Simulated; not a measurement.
# Co2B2O6, PBE +U: a self-consistent calculation at fixed positions

Program: an electronic-structure code (development build), plane waves with its own PAW datasets. The cell is a known structure type with other elements put in, then strained and with its atoms displaced. It was generated, and needn't be a real material.

## Input

Lengths are in Å, energies in eV and positions fractional. Keys for the starting density, mixing and convergence are left out.

```yaml
crystal:
  lattice:
    - [4.46642, -0.119146, -0.017523]
    - [-2.336394, 4.061624, 0.057841]
    - [0.050496, -2.608868, 4.790884]
  atoms:
    - { symbol: Co, position: [0.008499, 0.999697, 0.991927] }
    - { symbol: Co, position: [0.488898, 0.988012, 0.49432] }
    - { symbol: B, position: [0.253691, 0.497637, 0.743176] }
    - { symbol: B, position: [0.747486, 0.492725, 0.245242] }
    - { symbol: O, position: [0.572901, 0.497443, 0.732769] }
    - { symbol: O, position: [0.253311, 0.788034, 0.737065] }
    - { symbol: O, position: [0.944267, 0.200894, 0.748834] }
    - { symbol: O, position: [0.433545, 0.475416, 0.240441] }
    - { symbol: O, position: [0.744072, 0.229964, 0.265097] }
    - { symbol: O, position: [0.05523, 0.820605, 0.271446] }
kpoints:
  mp_grid: { grid: [5, 5, 4], shift: [0.5, 0.0, 0.5] }
magnetization:
  spin_polarized: true
scf:
  occupations: { method: fermi_dirac }
hamiltonian:
  pseudopotentials: { kind: paw }
  xc: pbe
  hubbard:
    projectors: all-electron-ortho-atomic
    sites: [{ species: Co, l: d, u_eff: 2.38 }]
    double_counting: amf
basis:
  ecutwfc: 420
```

## Result

- Free energy: -13971.3931 eV per cell, -1397.1393 eV per atom (its zero depends on the PAW datasets)
- Energy extrapolated to zero smearing: -13971.3919 eV per cell
- Valence electrons: 76
- k-points at the start of the run: 50
- Spin: collinear, with every site's spin moment under 0.01 μB

Electrons near each atom are the smooth valence density's integral over a sphere (radii in Å: Co 1.39, B 1.15, O 0.95). The spheres may overlap, only waves up to 11 Å⁻¹ are summed, and the values aren't ionic charges.

| Atom | Electrons |
|---|---|
| Co 1 | 16.86 |
| Co 2 | 17.16 |
| B 3 | 5.16 |
| B 4 | 5.90 |
| O 5 | 5.82 |
| O 6 | 5.88 |
| O 7 | 5.87 |
| O 8 | 5.88 |
| O 9 | 5.95 |
| O 10 | 5.87 |

Long-wave Fourier components of the smooth valence density, as its integral over the cell times exp(-iG·r), in electrons:

| h k l | d, Å | Re | Im |
|---|---|---|---|
| 0 0 1 | 4.822 | -2.02 | 0.22 |
| 1 -1 0 | 3.861 | -0.33 | -2.33 |
| 0 1 -1 | 3.829 | 1.10 | -1.69 |
| 1 0 0 | 3.692 | 0.00 | -1.44 |
| 0 1 0 | 3.535 | 19.2 | -0.27 |
| 1 -1 1 | 3.464 | 19.4 | 0.36 |
| 1 0 -1 | 3.365 | 20.5 | -1.23 |
| 1 -1 -1 | 2.703 | 29.9 | -0.22 |
| 0 1 -2 | 2.650 | 28.3 | -1.82 |
| 1 0 1 | 2.631 | 26.4 | 1.26 |
| 0 0 2 | 2.411 | -2.09 | 1.58 |
| 0 1 1 | 2.371 | -1.04 | -1.07 |
| 1 -2 1 | 2.342 | 11.9 | -1.34 |
| 1 -1 2 | 2.322 | 0.89 | -0.34 |

This state isn't known to be the ground state.
